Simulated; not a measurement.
# Ni3Al3Tb3, PBEsol: a self-consistent calculation at fixed positions

Program: an electronic-structure code (development build), plane waves with its own PAW datasets. The cell is a slab in vacuum. It was generated, and needn't be a real material.

## Input

Lengths are in Å, energies in eV and positions fractional. Keys for the starting density, mixing and convergence are left out.

```yaml
crystal:
  lattice:
    - [6.879901, 0.0, 0.0]
    - [-3.543022, 5.960334, 0.0]
    - [0.0, 0.0, 19.06798604]
  atoms:
    - { symbol: Ni, position: [0.990895, 0.982974, 0.55215102] }
    - { symbol: Al, position: [0.259048, 0.018994, 0.44980143] }
    - { symbol: Al, position: [0.759654, 0.763302, 0.45398268] }
    - { symbol: Al, position: [0.01185, 0.250099, 0.44593788] }
    - { symbol: Ni, position: [0.335116, 0.671698, 0.44577335] }
    - { symbol: Ni, position: [0.68657, 0.349031, 0.44859138] }
    - { symbol: Tb, position: [0.561384, 0.005916, 0.54877781] }
    - { symbol: Tb, position: [0.465071, 0.450412, 0.55133081] }
    - { symbol: Tb, position: [0.000617, 0.536394, 0.55422665] }
kpoints:
  mp_grid: { grid: [3, 3, 1], shift: [0.5, 0.5, 0.0] }
magnetization:
  spin_polarized: false
scf:
  occupations: { method: cold, width: 0.1003 }
  lower_state_search: "off"
hamiltonian:
  pseudopotentials: { kind: paw }
  xc: pbesol
efield:
  axis: 3
  dipole_correction: true
basis:
  ecutwfc: 420
```

## Result

- Free energy: -48479.4838 eV per cell, -5386.6093 eV per atom (its zero depends on the PAW datasets)
- Energy extrapolated to zero smearing: -48479.4143 eV per cell
- Valence electrons: 120
- k-points at the start of the run: 5
- Spin: not polarised

Electrons near each atom are the smooth valence density's integral over a sphere (radii in Å: Ni 1.38, Al 1.40, Tb 1.40). The spheres may overlap, only waves up to 11 Å⁻¹ are summed, and the values aren't ionic charges.

| Atom | Electrons |
|---|---|
| Ni 1 | 17.40 |
| Al 2 | 1.96 |
| Al 3 | 2.04 |
| Al 4 | 1.96 |
| Ni 5 | 17.38 |
| Ni 6 | 17.45 |
| Tb 7 | 16.95 |
| Tb 8 | 16.94 |
| Tb 9 | 16.94 |

Long-wave Fourier components of the smooth valence density, as its integral over the cell times exp(-iG·r), in electrons:

| h k l | d, Å | Re | Im |
|---|---|---|---|
| 0 0 1 | 19.068 | -112 | 9.17 |
| 0 0 2 | 9.534 | 90.5 | -16.8 |
| 0 0 3 | 6.356 | -59.9 | 21.8 |
| 1 -1 0 | 6.003 | -13.4 | -0.31 |
| 0 1 0 | 5.960 | -13.9 | 0.79 |
| 1 0 0 | 5.914 | -11.0 | 4.39 |
| 1 -1 1 | 5.726 | 13.1 | 6.03 |
| 1 -1 -1 | 5.726 | 12.0 | -5.35 |
| 0 1 1 | 5.689 | 13.3 | 4.55 |
| 0 1 -1 | 5.689 | 12.6 | -5.90 |
| 1 0 1 | 5.649 | 9.51 | 1.32 |
| 1 0 -1 | 5.649 | 11.6 | -9.81 |
| 1 -1 2 | 5.080 | -11.2 | -11.1 |
| 1 -1 -2 | 5.080 | -9.24 | 10.3 |

This state isn't known to be the ground state.
